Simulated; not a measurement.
# O4SmClBi2, PBE: a self-consistent calculation at fixed positions

Program: an electronic-structure code (development build), plane waves with its own PAW datasets. The cell is disordered. It was generated, and needn't be a real material.

## Input

Lengths are in Å, energies in eV and positions fractional. Keys for the starting density, mixing and convergence are left out.

```yaml
crystal:
  lattice:
    - [5.560692, 0.014173, 0.249671]
    - [-0.570217, 4.546771, -0.202142]
    - [0.365281, 0.447903, 6.060337]
  atoms:
    - { symbol: O, position: [0.451594, 0.875962, 0.147973] }
    - { symbol: O, position: [0.613804, 0.352888, 0.897234] }
    - { symbol: O, position: [0.530334, 0.099359, 0.651829] }
    - { symbol: O, position: [0.603781, 0.187129, 0.331529] }
    - { symbol: Sm, position: [0.91789, 0.736014, 0.254022] }
    - { symbol: Cl, position: [0.297496, 0.298981, 0.153816] }
    - { symbol: Bi, position: [0.366941, 0.57819, 0.57062] }
    - { symbol: Bi, position: [0.961904, 0.082485, 0.744999] }
kpoints:
  mp_grid: { grid: [4, 4, 3], shift: [0.5, 0.0, 0.5] }
magnetization:
  spin_polarized: false
scf:
  occupations: { method: fermi_dirac }
  lower_state_search: "off"
hamiltonian:
  pseudopotentials: { kind: paw }
  xc: pbe
basis:
  ecutwfc: 420
```

## Result

- Free energy: -36371.5762 eV per cell, -4546.4470 eV per atom (its zero depends on the PAW datasets)
- Energy extrapolated to zero smearing: -36371.1054 eV per cell
- Valence electrons: 77
- k-points at the start of the run: 24
- Spin: not polarised

Electrons near each atom are the smooth valence density's integral over a sphere (radii in Å: O 0.95, Sm 1.40, Cl 1.28, Bi 1.40). The spheres may overlap, only waves up to 11 Å⁻¹ are summed, and the values aren't ionic charges.

| Atom | Electrons |
|---|---|
| O 1 | 5.33 |
| O 2 | 5.34 |
| O 3 | 5.36 |
| O 4 | 5.35 |
| Sm 5 | 13.53 |
| Cl 6 | 6.16 |
| Bi 7 | 12.61 |
| Bi 8 | 12.69 |

Long-wave Fourier components of the smooth valence density, as its integral over the cell times exp(-iG·r), in electrons:

| h k l | d, Å | Re | Im |
|---|---|---|---|
| 0 0 1 | 6.051 | -6.66 | -1.76 |
| 1 0 0 | 5.491 | -6.14 | 1.19 |
| 0 1 0 | 4.549 | 4.18 | -1.97 |
| 1 0 1 | 4.305 | 4.88 | 3.52 |
| 1 0 -1 | 3.863 | 2.41 | 3.95 |
| 1 -1 0 | 3.744 | 4.64 | -0.53 |
| 0 1 1 | 3.699 | 16.1 | -0.05 |
| 0 1 -1 | 3.576 | -9.85 | -7.05 |
| 1 1 0 | 3.304 | 8.26 | 15.0 |
| 1 -1 1 | 3.250 | -12.0 | -4.24 |
| 1 -1 -1 | 3.121 | 14.7 | -10.4 |
| 0 0 2 | 3.025 | -16.6 | -9.75 |
| 1 1 1 | 3.017 | 2.19 | 11.8 |
| 1 1 -1 | 2.795 | -11.1 | -23.8 |

This state isn't known to be the ground state.
